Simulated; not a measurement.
# Rb2O10Nb2C2, PBE: a self-consistent calculation at fixed positions

Program: an electronic-structure code (development build), plane waves with its own PAW datasets. The cell is a known structure type with other elements put in, then strained and with its atoms displaced. It was generated, and needn't be a real material.

## Input

Lengths are in Å, energies in eV and positions fractional. Keys for the starting density, mixing and convergence are left out.

```yaml
crystal:
  lattice:
    - [2.44422, 4.314191, 0.028379]
    - [-2.336052, 4.25174, 0.046437]
    - [-0.03689, 0.088246, 9.900241]
  atoms:
    - { symbol: Rb, position: [0.994373, 0.001378, 0.005345] }
    - { symbol: Rb, position: [0.991835, 0.982735, 0.495173] }
    - { symbol: O, position: [0.339902, 0.343485, 0.435252] }
    - { symbol: O, position: [0.649612, 0.701367, 0.939217] }
    - { symbol: O, position: [0.345973, 0.327997, 0.065658] }
    - { symbol: O, position: [0.670521, 0.673717, 0.578171] }
    - { symbol: Nb, position: [0.305763, 0.354336, 0.254561] }
    - { symbol: Nb, position: [0.690863, 0.666143, 0.753527] }
    - { symbol: O, position: [0.817214, 0.826364, 0.263349] }
    - { symbol: O, position: [0.173332, 0.610392, 0.748944] }
    - { symbol: O, position: [0.371173, 0.842079, 0.239467] }
    - { symbol: O, position: [0.193322, 0.190109, 0.745868] }
    - { symbol: O, position: [0.82254, 0.347965, 0.256052] }
    - { symbol: O, position: [0.610107, 0.196307, 0.763684] }
    - { symbol: C, position: [0.694876, 0.661738, 0.249417] }
    - { symbol: C, position: [0.322504, 0.340446, 0.735281] }
kpoints:
  mp_grid: { grid: [4, 4, 2], shift: [0.0, 0.0, 0.0] }
magnetization:
  spin_polarized: false
scf:
  occupations: { method: fermi_dirac, width: 0.0139 }
  lower_state_search: "off"
hamiltonian:
  pseudopotentials: { kind: paw }
  xc: pbe
basis:
  ecutwfc: 420
```

## Result

- Free energy: -21815.7522 eV per cell, -1363.4845 eV per atom (its zero depends on the PAW datasets)
- Energy extrapolated to zero smearing: -21815.7522 eV per cell
- Valence electrons: 112
- k-points at the start of the run: 20
- Spin: not polarised

Electrons near each atom are the smooth valence density's integral over a sphere (radii in Å: Rb 1.40, O 0.95, Nb 1.40, C 1.06). The spheres may overlap, only waves up to 11 Å⁻¹ are summed, and the values aren't ionic charges.

| Atom | Electrons |
|---|---|
| Rb 1 | 7.53 |
| Rb 2 | 7.53 |
| O 3 | 5.71 |
| O 4 | 5.66 |
| O 5 | 5.62 |
| O 6 | 5.77 |
| Nb 7 | 11.80 |
| Nb 8 | 12.04 |
| O 9 | 6.02 |
| O 10 | 6.25 |
| O 11 | 5.83 |
| O 12 | 6.12 |
| O 13 | 5.90 |
| O 14 | 6.02 |
| C 15 | 5.83 |
| C 16 | 7.34 |

Long-wave Fourier components of the smooth valence density, as its integral over the cell times exp(-iG·r), in electrons:

| h k l | d, Å | Re | Im |
|---|---|---|---|
| 0 0 1 | 9.899 | -0.09 | -0.19 |
| 0 0 2 | 4.949 | -29.4 | 0.71 |
| 1 1 0 | 4.281 | -12.9 | 3.62 |
| 1 0 0 | 4.220 | -7.09 | 0.08 |
| 0 1 0 | 4.128 | -8.46 | 0.18 |
| 1 1 1 | 3.955 | 5.22 | -4.52 |
| 1 1 -1 | 3.904 | -4.90 | 1.46 |
| 1 0 1 | 3.884 | -8.25 | -1.21 |
| 1 0 -1 | 3.879 | 5.04 | 1.49 |
| 0 1 1 | 3.831 | -4.69 | -1.62 |
| 0 1 -1 | 3.789 | 7.56 | 1.55 |
| 0 0 3 | 3.300 | 2.22 | -0.98 |
| 1 1 2 | 3.267 | 11.9 | 0.54 |
| 1 0 2 | 3.214 | 6.23 | 0.76 |

This state isn't known to be the ground state.
